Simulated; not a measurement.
# Se4Sb2Tl2, PBE: a self-consistent calculation at fixed positions

Program: an electronic-structure code (development build), plane waves with its own PAW datasets. The cell matches entry 1530590 of the Crystallography Open Database, at 1.025 times its volume per atom.

## Input

Lengths are in Å, energies in eV and positions fractional. Keys for the starting density, mixing and convergence are left out.

```yaml
crystal:
  lattice:
    - [4.214375, 0.0, 0.0]
    - [0.0, 4.537006, 0.0]
    - [0.0, 0.0, 12.098683]
  atoms:
    - { symbol: Se, position: [0.0, 0.5, 0.272] }
    - { symbol: Se, position: [0.5, 0.5, 0.772] }
    - { symbol: Se, position: [0.0, 0.5, 0.728] }
    - { symbol: Se, position: [0.5, 0.5, 0.228] }
    - { symbol: Sb, position: [0.0, 0.0, 0.0] }
    - { symbol: Sb, position: [0.5, 0.0, 0.5] }
    - { symbol: Tl, position: [0.5, 0.5, 0.0] }
    - { symbol: Tl, position: [0.0, 0.5, 0.5] }
kpoints:
  mp_grid: { grid: [4, 4, 2], shift: [0.5, 0.5, 0.5] }
magnetization:
  spin_polarized: false
scf:
  occupations: { method: fermi_dirac }
  lower_state_search: "off"
hamiltonian:
  pseudopotentials: { kind: paw }
  xc: pbe
basis:
  ecutwfc: 420
```

## Result

- Free energy: -57727.3822 eV per cell, -7215.9228 eV per atom (its zero depends on the PAW datasets)
- Energy extrapolated to zero smearing: -57727.2602 eV per cell
- Valence electrons: 120
- k-points at the start of the run: 4
- Spin: not polarised

Electrons near each atom are the smooth valence density's integral over a sphere (radii in Å: Se 1.40, Sb 1.40, Tl 1.40). The spheres may overlap, only waves up to 11 Å⁻¹ are summed, and the values aren't ionic charges.

| Atom | Electrons |
|---|---|
| Se 1 | 15.42 |
| Se 2 | 15.42 |
| Se 3 | 15.42 |
| Se 4 | 15.42 |
| Sb 5 | 12.94 |
| Sb 6 | 12.94 |
| Tl 7 | 11.32 |
| Tl 8 | 11.32 |

Long-wave Fourier components of the smooth valence density, as the integral over the cell of the density times exp(-iG·r), in electrons:

| h k l | d, Å | Re | Im |
|---|---|---|---|
| 0 0 2 | 6.049 | -7.70 | 0.00 |
| 0 1 0 | 4.537 | -48.9 | 0.00 |
| 1 0 1 | 3.980 | -3.03 | 0.00 |
| 1 0 -1 | 3.980 | -3.03 | 0.00 |
| 0 1 2 | 3.630 | 50.2 | 0.00 |
| 0 1 -2 | 3.630 | 50.2 | 0.00 |
| 0 0 4 | 3.025 | 68.7 | 0.00 |
| 1 1 1 | 2.992 | 37.3 | 0.00 |
| 1 1 -1 | 2.992 | 37.3 | 0.00 |
| 1 -1 1 | 2.992 | 37.3 | 0.00 |
| 1 -1 -1 | 2.992 | 37.3 | 0.00 |
| 1 0 3 | 2.914 | 21.1 | 0.00 |
| 1 0 -3 | 2.914 | 21.1 | 0.00 |
| 0 1 4 | 2.517 | -28.6 | 0.00 |

This state isn't known to be the ground state.
